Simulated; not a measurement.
# Zn3Se3Bi, a composed functional: a self-consistent calculation at fixed positions

Program: an electronic-structure code (development build), plane waves with its own PAW datasets. The cell is a known structure type with other elements put in, at an estimated volume. It was generated, and needn't be a real material.

## Input

Lengths are in Å, energies in eV and positions fractional. Keys for the starting density, mixing and convergence are left out.

```yaml
crystal:
  lattice:
    - [4.614877, 2.664397, 2.211279]
    - [-4.614877, 2.664397, 2.211279]
    - [0.0, -5.328804, 2.211279]
  atoms:
    - { symbol: Zn, position: [0.2052, 0.2052, 0.5896] }
    - { symbol: Zn, position: [0.5896, 0.2052, 0.2052] }
    - { symbol: Zn, position: [0.2052, 0.5896, 0.2052] }
    - { symbol: Se, position: [0.6532, 0.6532, 0.0376] }
    - { symbol: Se, position: [0.0376, 0.6532, 0.6532] }
    - { symbol: Se, position: [0.6532, 0.0376, 0.6532] }
    - { symbol: Bi, position: [0.745, 0.745, 0.745] }
kpoints:
  mp_grid: { grid: [4, 4, 4], shift: [0.5, 0.5, 0.5] }
magnetization:
  spin_polarized: false
scf:
  occupations: { method: fermi_dirac }
  lower_state_search: "off"
hamiltonian:
  pseudopotentials: { kind: paw }
  xc: { exchange: b88, correlation: lda }
basis:
  ecutwfc: 420
```

## Result

- Free energy: -39166.6439 eV per cell, -5595.2348 eV per atom (its zero depends on the PAW datasets)
- Energy extrapolated to zero smearing: -39166.5962 eV per cell
- Valence electrons: 99
- k-points at the start of the run: 10
- Spin: not polarised

Electrons near each atom are the smooth valence density's integral over a sphere (radii in Å: Zn 1.40, Se 1.40, Bi 1.40). The spheres may overlap, only waves up to 11 Å⁻¹ are summed, and the values aren't ionic charges.

| Atom | Electrons |
|---|---|
| Zn 1 | 10.94 |
| Zn 2 | 10.94 |
| Zn 3 | 10.94 |
| Se 4 | 15.64 |
| Se 5 | 15.64 |
| Se 6 | 15.64 |
| Bi 7 | 14.21 |

Long-wave Fourier components of the smooth valence density, as its integral over the cell times exp(-iG·r), in electrons:

| h k l | d, Å | Re | Im |
|---|---|---|---|
| 0 0 1 | 5.105 | -5.69 | 16.5 |
| 0 1 0 | 5.105 | -5.69 | 16.5 |
| 1 0 0 | 5.105 | -5.69 | 16.5 |
| 0 1 -1 | 4.615 | -0.72 | 0.00 |
| 1 0 -1 | 4.615 | -0.72 | 0.00 |
| 1 -1 0 | 4.615 | -0.72 | 0.00 |
| 1 1 -1 | 3.423 | 9.84 | 9.37 |
| 1 -1 1 | 3.423 | 9.84 | 9.37 |
| 1 -1 -1 | 3.423 | 9.84 | -9.37 |
| 0 1 1 | 3.064 | -22.6 | 21.7 |
| 1 0 1 | 3.064 | -22.6 | 21.7 |
| 1 1 0 | 3.064 | -22.6 | 21.7 |
| 0 1 -2 | 2.749 | -2.85 | -1.22 |
| 0 2 -1 | 2.749 | -2.85 | 1.22 |

This state isn't known to be the ground state.
